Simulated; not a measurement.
# P2I4, a composed functional: a self-consistent calculation at fixed positions

Program: an electronic-structure code (development build), plane waves with its own PAW datasets. The cell is disordered. It was generated, and needn't be a real material.

## Input

Lengths are in Å, energies in eV and positions fractional. Keys for the starting density, mixing and convergence are left out.

```yaml
crystal:
  lattice:
    - [6.587153, -0.237646, 0.781034]
    - [0.224188, 5.78163, -0.723804]
    - [-1.125638, 1.507728, 5.512665]
  atoms:
    - { symbol: P, position: [0.427601, 0.858204, 0.80228] }
    - { symbol: P, position: [0.151371, 0.113532, 0.424406] }
    - { symbol: I, position: [0.99006, 0.617, 0.366694] }
    - { symbol: I, position: [0.746122, 0.442492, 0.863485] }
    - { symbol: I, position: [0.24581, 0.339638, 0.906356] }
    - { symbol: I, position: [0.60476, 0.018383, 0.299187] }
kpoints:
  mp_grid: { grid: [3, 3, 3], shift: [0.5, 0.5, 0.0] }
magnetization:
  spin_polarized: false
scf:
  occupations: { method: fermi_dirac, width: 0.0212 }
  lower_state_search: "off"
hamiltonian:
  pseudopotentials: { kind: paw }
  xc: { exchange: { rpbe: 0.63, rpw86: 0.37 }, correlation: lyp }
basis:
  ecutwfc: 420
```

## Result

- Free energy: -31658.2775 eV per cell, -5276.3796 eV per atom (its zero depends on the PAW datasets)
- Energy extrapolated to zero smearing: -31658.2724 eV per cell
- Valence electrons: 78
- k-points at the start of the run: 14
- Spin: not polarised

Electrons near each atom are the smooth valence density's integral over a sphere (radii in Å: P 1.39, I 1.40). The spheres may overlap, only waves up to 11 Å⁻¹ are summed, and the values aren't ionic charges.

| Atom | Electrons |
|---|---|
| P 1 | 3.78 |
| P 2 | 3.79 |
| I 3 | 14.97 |
| I 4 | 14.99 |
| I 5 | 14.95 |
| I 6 | 14.94 |

Long-wave Fourier components of the smooth valence density, as its integral over the cell times exp(-iG·r), in electrons:

| h k l | d, Å | Re | Im |
|---|---|---|---|
| 1 0 0 | 6.611 | 1.87 | 5.22 |
| 0 1 0 | 5.780 | -12.5 | -8.78 |
| 0 0 1 | 5.751 | 5.27 | -3.74 |
| 1 0 -1 | 4.544 | -13.7 | -0.25 |
| 0 1 1 | 4.374 | -1.02 | -32.3 |
| 1 -1 0 | 4.352 | -13.5 | -7.15 |
| 1 1 0 | 4.351 | -26.5 | 5.91 |
| 1 0 1 | 4.160 | -2.08 | -6.44 |
| 0 1 -1 | 3.833 | -22.5 | 2.06 |
| 1 -1 -1 | 3.767 | 8.39 | -12.4 |
| 1 1 1 | 3.539 | 21.9 | 3.89 |
| 1 1 -1 | 3.405 | -15.1 | -19.4 |
| 2 0 0 | 3.305 | -7.73 | -10.7 |
| 1 -1 1 | 3.234 | 13.7 | 16.5 |

This state isn't known to be the ground state.
